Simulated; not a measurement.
# Er2Br2O4H4, PBEsol: a self-consistent calculation at fixed positions

Program: an electronic-structure code (development build), plane waves with its own PAW datasets. The cell is a known structure type with other elements put in, then strained and with its atoms displaced. It was generated, and needn't be a real material.

## Input

Lengths are in Å, energies in eV and positions fractional. Keys for the starting density, mixing and convergence are left out.

```yaml
crystal:
  lattice:
    - [6.24459, 0.03789, 0.006319]
    - [0.021915, 3.605708, 0.032659]
    - [-1.850686, 0.046245, 6.214273]
  atoms:
    - { symbol: Er, position: [0.288697, 0.248201, 0.114081] }
    - { symbol: Er, position: [0.714454, 0.761155, 0.892129] }
    - { symbol: Br, position: [0.228766, 0.762661, 0.42371] }
    - { symbol: Br, position: [0.769376, 0.238892, 0.574466] }
    - { symbol: O, position: [0.113534, 0.748011, 0.915754] }
    - { symbol: O, position: [0.894036, 0.269182, 0.082736] }
    - { symbol: H, position: [0.129279, 0.75162, 0.772487] }
    - { symbol: H, position: [0.869453, 0.249545, 0.226393] }
    - { symbol: O, position: [0.546575, 0.766141, 0.163488] }
    - { symbol: O, position: [0.454413, 0.245248, 0.832369] }
    - { symbol: H, position: [0.66256, 0.750528, 0.29779] }
    - { symbol: H, position: [0.344067, 0.23095, 0.705626] }
kpoints:
  mp_grid: { grid: [3, 5, 3], shift: [0.0, 0.0, 0.0] }
magnetization:
  spin_polarized: false
scf:
  occupations: { method: fermi_dirac }
  lower_state_search: "off"
hamiltonian:
  pseudopotentials: { kind: paw }
  xc: pbesol
basis:
  ecutwfc: 420
```

## Result

- Free energy: -31734.9820 eV per cell, -2644.5818 eV per atom (its zero depends on the PAW datasets)
- Energy extrapolated to zero smearing: -31734.3379 eV per cell
- Valence electrons: 86
- k-points at the start of the run: 23
- Spin: not polarised

Electrons near each atom are the smooth valence density's integral over a sphere (radii in Å: Er 1.40, Br 1.40, O 0.95, H 0.66). The spheres may overlap, only waves up to 11 Å⁻¹ are summed, and the values aren't ionic charges.

| Atom | Electrons |
|---|---|
| Er 1 | 20.02 |
| Er 2 | 20.03 |
| Br 3 | 6.16 |
| Br 4 | 6.15 |
| O 5 | 5.87 |
| O 6 | 5.85 |
| H 7 | 1.07 |
| H 8 | 1.00 |
| O 9 | 5.87 |
| O 10 | 5.91 |
| H 11 | 1.07 |
| H 12 | 1.21 |

Long-wave Fourier components of the smooth valence density, as its integral over the cell times exp(-iG·r), in electrons:

| h k l | d, Å | Re | Im |
|---|---|---|---|
| 0 0 1 | 6.215 | 34.9 | -0.50 |
| 1 0 0 | 5.986 | -9.35 | -0.07 |
| 1 0 -1 | 5.097 | 13.9 | 0.19 |
| 1 0 1 | 3.804 | -21.3 | 0.47 |
| 0 1 0 | 3.605 | 1.96 | -0.03 |
| 1 0 -2 | 3.149 | 23.2 | 0.83 |
| 0 1 1 | 3.143 | -12.6 | 1.01 |
| 1 1 0 | 3.111 | -20.9 | 0.84 |
| 0 0 2 | 3.108 | 6.98 | -0.20 |
| 0 1 -1 | 3.094 | 13.1 | -0.10 |
| 1 -1 0 | 3.066 | 18.2 | 0.28 |
| 2 0 -1 | 3.058 | -17.5 | 0.00 |
| 2 0 0 | 2.993 | -22.5 | 0.34 |
| 1 -1 -1 | 2.944 | 14.7 | 0.73 |

This state isn't known to be the ground state.
